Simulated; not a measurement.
# Fe12Sc2Ga12, a composed functional: a self-consistent calculation at fixed positions

Program: an electronic-structure code (development build), plane waves with its own PAW datasets. The cell is a crystal's, with a point defect. It was generated, and needn't be a real material.

## Input

Lengths are in Å, energies in eV and positions fractional. Keys for the starting density, mixing and convergence are left out.

```yaml
crystal:
  lattice:
    - [-4.475469, 4.332807, 7.69581]
    - [4.192767, -4.313301, 2.395478]
    - [4.220811, 4.350505, 2.412248]
  atoms:
    - { symbol: Fe, position: [0.381608, 0.131399, 0.77701] }
    - { symbol: Fe, position: [0.86869, 0.627751, 0.742843] }
    - { symbol: Fe, position: [0.121081, 0.360894, 0.252879] }
    - { symbol: Fe, position: [0.617285, 0.867753, 0.283598] }
    - { symbol: Sc, position: [0.252126, 0.406656, 0.843573] }
    - { symbol: Ga, position: [0.761701, 0.923345, 0.846425] }
    - { symbol: Ga, position: [0.248703, 0.103604, 0.171536] }
    - { symbol: Ga, position: [0.748893, 0.571601, 0.170361] }
    - { symbol: Ga, position: [0.34373, 0.676146, 0.329969] }
    - { symbol: Ga, position: [0.832366, 0.152099, 0.346193] }
    - { symbol: Ga, position: [0.16517, 0.815385, 0.65434] }
    - { symbol: Ga, position: [0.650721, 0.350532, 0.696324] }
    - { symbol: Ga, position: [0.997362, 0.992439, 0.999219] }
    - { symbol: Sc, position: [0.472594, 0.484285, 0.048584] }
    - { symbol: Ga, position: [0.011317, 0.686349, 0.320397] }
    - { symbol: Ga, position: [0.498169, 0.15125, 0.350249] }
    - { symbol: Ga, position: [0.990607, 0.33164, 0.624022] }
    - { symbol: Ga, position: [0.517642, 0.824973, 0.644444] }
    - { symbol: Fe, position: [0.002816, 0.002806, 0.509467] }
    - { symbol: Fe, position: [0.48505, 0.48202, 0.524655] }
    - { symbol: Fe, position: [0.237074, 0.233848, 0.532895] }
    - { symbol: Fe, position: [0.739136, 0.730189, 0.495668] }
    - { symbol: Fe, position: [0.247739, 0.730777, 0.978694] }
    - { symbol: Fe, position: [0.737708, 0.237145, 0.010724] }
    - { symbol: Fe, position: [0.993691, 0.485054, 0.980061] }
    - { symbol: Fe, position: [0.514197, 0.040036, 0.983969] }
kpoints:
  mp_grid: { grid: [2, 3, 3], shift: [0.5, 0.5, 0.5] }
magnetization:
  spin_polarized: false
scf:
  occupations: { method: methfessel_paxton, width: 0.2388 }
  lower_state_search: "off"
hamiltonian:
  pseudopotentials: { kind: paw }
  xc: { exchange: { rpbe: 0.74, slater: 0.26 }, correlation: pbesol }
basis:
  ecutwfc: 420
```

## Result

- Free energy: -103004.3085 eV per cell, -3961.7042 eV per atom (its zero depends on the PAW datasets)
- Energy extrapolated to zero smearing: -103004.2648 eV per cell
- Valence electrons: 370
- k-points at the start of the run: 9
- Spin: not polarised

Electrons near each atom are the smooth valence density's integral over a sphere (radii in Å: Fe 1.40, Sc 1.40, Ga 1.40). The spheres may overlap, only waves up to 11 Å⁻¹ are summed, and the values aren't ionic charges.

| Atom | Electrons |
|---|---|
| Fe 1 | 16.04 |
| Fe 2 | 15.94 |
| Fe 3 | 16.02 |
| Fe 4 | 16.10 |
| Sc 5 | 10.18 |
| Ga 6 | 12.17 |
| Ga 7 | 12.32 |
| Ga 8 | 12.17 |
| Ga 9 | 12.12 |
| Ga 10 | 12.10 |
| Ga 11 | 12.13 |
| Ga 12 | 12.40 |
| Ga 13 | 11.82 |
| Sc 14 | 9.64 |
| Ga 15 | 12.12 |
| Ga 16 | 12.19 |
| Ga 17 | 12.28 |
| Ga 18 | 12.40 |
| Fe 19 | 16.05 |
| Fe 20 | 16.09 |
| Fe 21 | 15.95 |
| Fe 22 | 16.01 |
| Fe 23 | 15.77 |
| Fe 24 | 15.98 |
| Fe 25 | 15.80 |
| Fe 26 | 15.97 |

Long-wave Fourier components of the smooth valence density, as its integral over the cell times exp(-iG·r), in electrons:

| h k l | d, Å | Re | Im |
|---|---|---|---|
| 1 0 0 | 8.902 | -0.35 | 2.32 |
| 0 0 1 | 6.104 | -7.90 | 2.45 |
| 1 0 1 | 6.080 | 0.79 | -0.62 |
| 1 -1 0 | 6.064 | 3.12 | -2.12 |
| 0 1 0 | 6.039 | 3.73 | -6.13 |
| 0 1 1 | 4.845 | 1.31 | -10.3 |
| 2 0 0 | 4.451 | 4.37 | -4.03 |
| 1 0 -1 | 4.391 | 2.36 | 0.84 |
| 2 -1 0 | 4.376 | 3.51 | 0.29 |
| 2 0 1 | 4.364 | -39.8 | 6.28 |
| 1 1 0 | 4.348 | -32.1 | 4.47 |
| 1 -1 1 | 4.332 | -27.9 | -8.04 |
| 1 -1 -1 | 4.272 | -82.9 | -7.72 |
| 1 1 1 | 4.239 | -3.18 | 15.1 |

This state isn't known to be the ground state.
